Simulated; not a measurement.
# InCs2Br6Os, HSE06: a self-consistent calculation at fixed positions

Program: an electronic-structure code (development build), plane waves with its own PAW datasets. The cell is a known structure type with other elements put in, at an estimated volume. It was generated, and needn't be a real material.

## Input

Lengths are in Å, energies in eV and positions fractional. Keys for the starting density, mixing and convergence are left out.

```yaml
crystal:
  lattice:
    - [0.0, 5.389962, 5.389962]
    - [5.389962, 0.0, 5.389962]
    - [5.389962, 5.389962, 0.0]
  atoms:
    - { symbol: In, position: [0.5, 0.5, 0.5] }
    - { symbol: Cs, position: [0.25, 0.25, 0.25] }
    - { symbol: Cs, position: [0.75, 0.75, 0.75] }
    - { symbol: Br, position: [0.73859, 0.26141, 0.26141] }
    - { symbol: Br, position: [0.26141, 0.73859, 0.26141] }
    - { symbol: Br, position: [0.26141, 0.73859, 0.73859] }
    - { symbol: Br, position: [0.73859, 0.26141, 0.73859] }
    - { symbol: Br, position: [0.26141, 0.26141, 0.73859] }
    - { symbol: Br, position: [0.73859, 0.73859, 0.26141] }
    - { symbol: Os, position: [0.0, 0.0, 0.0] }
kpoints:
  mp_grid: { grid: [2, 2, 2], shift: [0, 0, 0] }
magnetization:
  spin_polarized: false
scf:
  occupations: { method: fermi_dirac }
hamiltonian:
  pseudopotentials: { kind: paw }
  xc: hse06
basis:
  ecutwfc: 420
```

## Result

The hybrid ran on the mesh above. Its free energy and density were then corrected to a 3×3×3 mesh, by adding the change that a PBE run showed between the two meshes.

- Free energy: -45055.9279 eV per cell, -4505.5928 eV per atom (its zero depends on the PAW datasets)
- Valence electrons: 89
- k-points at the start of the run: 3
- Spin: not polarised

Electrons near each atom are the smooth valence density's integral over a sphere (radii in Å: In 1.40, Cs 1.40, Br 1.40, Os 1.40). The spheres may overlap, only waves up to 11 Å⁻¹ are summed, and the values aren't ionic charges.

| Atom | Electrons |
|---|---|
| In 1 | 11.60 |
| Cs 2 | 6.69 |
| Cs 3 | 6.69 |
| Br 4 | 6.16 |
| Br 5 | 6.16 |
| Br 6 | 6.16 |
| Br 7 | 6.16 |
| Br 8 | 6.16 |
| Br 9 | 6.16 |
| Os 10 | 14.32 |

Long-wave Fourier components of the smooth valence density, as its integral over the cell times exp(-iG·r), in electrons:

| h k l | d, Å | Re | Im |
|---|---|---|---|
| 0 0 1 | 6.224 | 0.31 | 0.00 |
| 0 1 0 | 6.224 | 0.31 | 0.00 |
| 1 0 0 | 6.224 | 0.31 | 0.00 |
| 1 1 1 | 6.224 | 0.31 | 0.00 |
| 0 1 1 | 5.390 | 22.3 | 0.00 |
| 1 0 1 | 5.390 | 22.3 | 0.00 |
| 1 1 0 | 5.390 | 22.3 | 0.00 |
| 0 1 -1 | 3.811 | 20.7 | 0.00 |
| 1 0 -1 | 3.811 | 20.7 | 0.00 |
| 1 1 2 | 3.811 | 20.7 | 0.00 |
| 1 2 1 | 3.811 | 20.7 | 0.00 |
| 1 -1 0 | 3.811 | 20.7 | 0.00 |
| 2 1 1 | 3.811 | 20.7 | 0.00 |
| 1 1 -1 | 3.250 | 2.26 | 0.00 |

This state isn't known to be the ground state.
